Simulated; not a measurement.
# Ti2Al2B2, PBE: a self-consistent calculation at fixed positions

Program: an electronic-structure code (development build), plane waves with its own PAW datasets. The cell is a known structure type with other elements put in, then strained and with its atoms displaced. It was generated, and needn't be a real material.

## Input

Lengths are in Å, energies in eV and positions fractional. Keys for the starting density, mixing and convergence are left out.

```yaml
crystal:
  lattice:
    - [3.057996, 0.069615, 0.020312]
    - [1.377814, -6.776969, -0.093261]
    - [-0.01968, -0.046138, -3.036948]
  atoms:
    - { symbol: Ti, position: [0.903524, 0.179343, 0.723541] }
    - { symbol: Ti, position: [0.111772, 0.816447, 0.258596] }
    - { symbol: Al, position: [0.31975, 0.397335, 0.243932] }
    - { symbol: Al, position: [0.705787, 0.604577, 0.758004] }
    - { symbol: B, position: [0.457401, 0.074371, 0.262722] }
    - { symbol: B, position: [0.529009, 0.940684, 0.764487] }
kpoints:
  mp_grid: { grid: [6, 3, 6], shift: [0.5, 0.0, 0.5] }
magnetization:
  spin_polarized: false
scf:
  occupations: { method: fermi_dirac }
  lower_state_search: "off"
hamiltonian:
  pseudopotentials: { kind: paw }
  xc: pbe
basis:
  ecutwfc: 420
```

## Result

- Free energy: -6388.5262 eV per cell, -1064.7544 eV per atom (its zero depends on the PAW datasets)
- Energy extrapolated to zero smearing: -6388.4807 eV per cell
- Valence electrons: 36
- k-points at the start of the run: 54
- Spin: not polarised

Electrons near each atom are the smooth valence density's integral over a sphere (radii in Å: Ti 1.40, Al 1.40, B 1.15). The spheres may overlap, only waves up to 11 Å⁻¹ are summed, and the values aren't ionic charges.

| Atom | Electrons |
|---|---|
| Ti 1 | 11.70 |
| Ti 2 | 11.59 |
| Al 3 | 2.74 |
| Al 4 | 2.72 |
| B 5 | 3.43 |
| B 6 | 3.40 |

Long-wave Fourier components of the smooth valence density, as its integral over the cell times exp(-iG·r), in electrons:

| h k l | d, Å | Re | Im |
|---|---|---|---|
| 0 1 0 | 6.804 | 10.2 | -0.09 |
| 0 2 0 | 3.402 | -7.84 | -0.52 |
| 0 0 1 | 3.036 | -1.57 | -0.09 |
| 1 0 0 | 3.010 | 8.49 | -0.65 |
| 1 1 0 | 2.953 | 9.85 | -0.42 |
| 0 1 1 | 2.804 | 10.3 | 1.00 |
| 0 1 -1 | 2.742 | -11.5 | 0.61 |
| 1 -1 0 | 2.588 | -4.23 | -0.02 |
| 1 2 0 | 2.483 | -2.04 | 0.07 |
| 0 2 1 | 2.300 | 8.13 | 1.03 |
| 0 3 0 | 2.268 | -10.3 | -0.50 |
| 0 2 -1 | 2.232 | -6.26 | 0.21 |
| 1 0 -1 | 2.158 | 5.64 | -0.52 |
| 1 1 -1 | 2.122 | -5.85 | 0.47 |

This state isn't known to be the ground state.
